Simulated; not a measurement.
# FeMnAg2S4, r2SCAN +U: a self-consistent calculation at fixed positions

Program: an electronic-structure code (development build), plane waves with its own PAW datasets. The cell is a known structure type with other elements put in, at an estimated volume. It was generated, and needn't be a real material.

## Input

Lengths are in Å, energies in eV and positions fractional. Keys for the starting density, mixing and convergence are left out.

```yaml
crystal:
  lattice:
    - [0.0, 5.53720401, 0.0]
    - [5.53720401, 0.0, 0.0]
    - [2.76860151, 2.76860151, -5.28638982]
  atoms:
    - { symbol: Fe, position: [0.0, 0.0, 0.0], spin: 4.0 }
    - { symbol: Mn, position: [0.5, 0.5, 0.0], spin: 4.5 }
    - { symbol: Ag, position: [0.25, 0.75, 0.5] }
    - { symbol: Ag, position: [0.75, 0.25, 0.5] }
    - { symbol: S, position: [0.377, 0.377, 0.736] }
    - { symbol: S, position: [0.623, 0.113, 0.264] }
    - { symbol: S, position: [0.887, 0.887, 0.736] }
    - { symbol: S, position: [0.113, 0.623, 0.264] }
kpoints:
  mp_grid: { grid: [4, 4, 4], shift: [0.0, 0.0, 0.5] }
magnetization:
  spin_polarized: true
scf:
  occupations: { method: fermi_dirac }
hamiltonian:
  pseudopotentials: { kind: paw }
  xc: r2scan
  hubbard:
    projectors: all-electron-ortho-atomic
    sites:
      - { species: Fe, l: d, u: 4.34, j: 0.8 }
      - { species: Mn, l: d, u: 2.69, j: 0.64 }
basis:
  ecutwfc: 500
```

## Result

- Free energy: -27221.5851 eV per cell, -3402.6981 eV per atom (its zero depends on the PAW datasets)
- Energy extrapolated to zero smearing: -27221.5280 eV per cell
- Valence electrons: 93
- k-points at the start of the run: 32 (the crystal's symmetry wasn't imposed)
- Spin: collinear
- Total spin moment of the cell: about 7.1 μB

Electrons near each atom are the smooth valence density's integral over a sphere (radii in Å: Fe 1.40, Mn 1.40, Ag 1.40, S 1.32). The spheres may overlap, only waves up to 11 Å⁻¹ are summed, and the values aren't ionic charges. The spin moments are the program's own, from other spheres that don't overlap.

| Atom | Electrons | Spin moment, μB |
|---|---|---|
| Fe 1 | 15.26 | 3.42 |
| Mn 2 | 14.02 | 4.23 |
| Ag 3 | 18.44 | -0.18 |
| Ag 4 | 18.44 | -0.18 |
| S 5 | 5.55 | -0.16 |
| S 6 | 5.55 | -0.16 |
| S 7 | 5.55 | -0.16 |
| S 8 | 5.55 | -0.16 |

Long-wave Fourier components of the smooth valence density, as its integral over the cell times exp(-iG·r), in electrons:

| h k l | d, Å | Re | Im |
|---|---|---|---|
| 0 0 1 | 5.286 | -7.48 | 0.00 |
| 0 1 0 | 4.905 | 1.43 | 0.00 |
| 1 0 0 | 4.905 | 1.45 | 0.00 |
| 0 1 1 | 4.905 | 1.43 | 0.00 |
| 1 0 1 | 4.905 | 1.45 | 0.00 |
| 1 -1 0 | 3.915 | -4.90 | 0.00 |
| 1 1 1 | 3.915 | -4.90 | 0.00 |
| 1 1 0 | 3.146 | 48.1 | 11.4 |
| 1 -1 1 | 3.146 | 48.1 | 11.4 |
| 1 -1 -1 | 3.146 | 48.1 | -11.4 |
| 1 1 2 | 3.146 | 48.1 | -11.4 |
| 0 1 -1 | 2.973 | 0.69 | 0.00 |
| 1 0 -1 | 2.973 | 0.74 | 0.00 |
| 0 1 2 | 2.973 | 0.69 | 0.00 |

This state isn't known to be the ground state.
